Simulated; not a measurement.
# Cu4S2O10, PBE +U: a self-consistent calculation at fixed positions

Program: an electronic-structure code (development build), plane waves with its own PAW datasets. The cell is strained, with displaced atoms. It was generated, and needn't be a real material.

## Input

Lengths are in Å, energies in eV and positions fractional. Keys for the starting density, mixing and convergence are left out.

```yaml
crystal:
  lattice:
    - [4.859314, 3.288989, 0.007044]
    - [4.829967, -3.245472, -0.024424]
    - [-0.621678, -3.302152, -6.639981]
  atoms:
    - { symbol: Cu, position: [0.482658, 0.012374, 0.998417], spin: 1.0 }
    - { symbol: Cu, position: [0.025921, 0.494817, 0.987411], spin: 1.0 }
    - { symbol: Cu, position: [0.828349, 0.108051, 0.768643], spin: -1.0 }
    - { symbol: Cu, position: [0.170483, 0.913631, 0.239769], spin: -1.0 }
    - { symbol: S, position: [0.293405, 0.618155, 0.69498], spin: 0.0 }
    - { symbol: S, position: [0.695735, 0.379956, 0.30517], spin: 0.0 }
    - { symbol: O, position: [0.474157, 0.726701, 0.765006], spin: 0.0 }
    - { symbol: O, position: [0.48741, 0.290127, 0.218534], spin: 0.0 }
    - { symbol: O, position: [0.79093, 0.363699, 0.50971], spin: 0.0 }
    - { symbol: O, position: [0.150045, 0.710872, 0.417214], spin: 0.0 }
    - { symbol: O, position: [0.110215, 0.149215, 0.950765], spin: 0.0 }
    - { symbol: O, position: [0.890693, 0.853488, 0.045244], spin: 0.0 }
    - { symbol: O, position: [0.444748, 0.278678, 0.753074], spin: 0.0 }
    - { symbol: O, position: [0.986241, 0.28936, 0.286733], spin: 0.0 }
    - { symbol: O, position: [0.585098, 0.670714, 0.248927], spin: 0.0 }
    - { symbol: O, position: [0.015763, 0.702373, 0.737138], spin: 0.0 }
kpoints:
  mp_grid: { grid: [4, 4, 3], shift: [0.0, 0.5, 0.0] }
magnetization:
  spin_polarized: true
scf:
  occupations: { method: cold, width: 0.0589 }
hamiltonian:
  pseudopotentials: { kind: paw }
  xc: pbe
  hubbard:
    projectors: all-electron-ortho-atomic
    sites: [{ species: Cu, l: d, u_eff: 6.97 }]
basis:
  ecutwfc: 420
```

## Result

- Free energy: -33958.7426 eV per cell, -2122.4214 eV per atom (its zero depends on the PAW datasets)
- Energy extrapolated to zero smearing: -33958.7426 eV per cell
- Valence electrons: 148
- k-points at the start of the run: 24
- Spin: collinear
- Total spin moment of the cell: about 0.0 μB

Electrons near each atom are the smooth valence density's integral over a sphere (radii in Å: Cu 1.40, S 1.32, O 0.95). The spheres may overlap, only waves up to 11 Å⁻¹ are summed, and the values aren't ionic charges. The spin moments are the program's own, from other spheres that don't overlap.

| Atom | Electrons | Spin moment, μB |
|---|---|---|
| Cu 1 | 18.49 | 0.61 |
| Cu 2 | 18.38 | 0.60 |
| Cu 3 | 18.60 | -0.57 |
| Cu 4 | 19.18 | -0.58 |
| S 5 | 7.54 | 0.00 |
| S 6 | 9.61 | 0.00 |
| O 7 | 5.88 | 0.00 |
| O 8 | 5.82 | 0.00 |
| O 9 | 6.02 | -0.01 |
| O 10 | 5.67 | -0.05 |
| O 11 | 5.66 | 0.04 |
| O 12 | 5.56 | -0.06 |
| O 13 | 5.64 | 0.02 |
| O 14 | 5.67 | 0.01 |
| O 15 | 5.92 | 0.03 |
| O 16 | 5.66 | 0.03 |

Long-wave Fourier components of the smooth valence density, as its integral over the cell times exp(-iG·r), in electrons:

| h k l | d, Å | Re | Im |
|---|---|---|---|
| 0 0 1 | 6.625 | 35.5 | -0.77 |
| 1 0 -1 | 5.131 | 19.1 | -4.96 |
| 0 1 0 | 5.068 | 14.6 | -3.27 |
| 1 0 0 | 4.925 | 16.9 | -4.16 |
| 0 1 1 | 4.921 | 24.5 | -2.96 |
| 1 1 0 | 4.825 | 8.82 | -0.30 |
| 1 1 -1 | 4.078 | -14.3 | 6.30 |
| 1 1 1 | 3.744 | -57.5 | 1.53 |
| 1 0 -2 | 3.529 | 5.03 | -8.21 |
| 0 1 -1 | 3.489 | 4.20 | -2.38 |
| 0 1 2 | 3.348 | -6.88 | -3.03 |
| 1 0 1 | 3.333 | -14.3 | -5.20 |
| 0 0 2 | 3.312 | -15.8 | 8.52 |
| 1 -1 -1 | 3.267 | 17.9 | 8.47 |

This state isn't known to be the ground state.
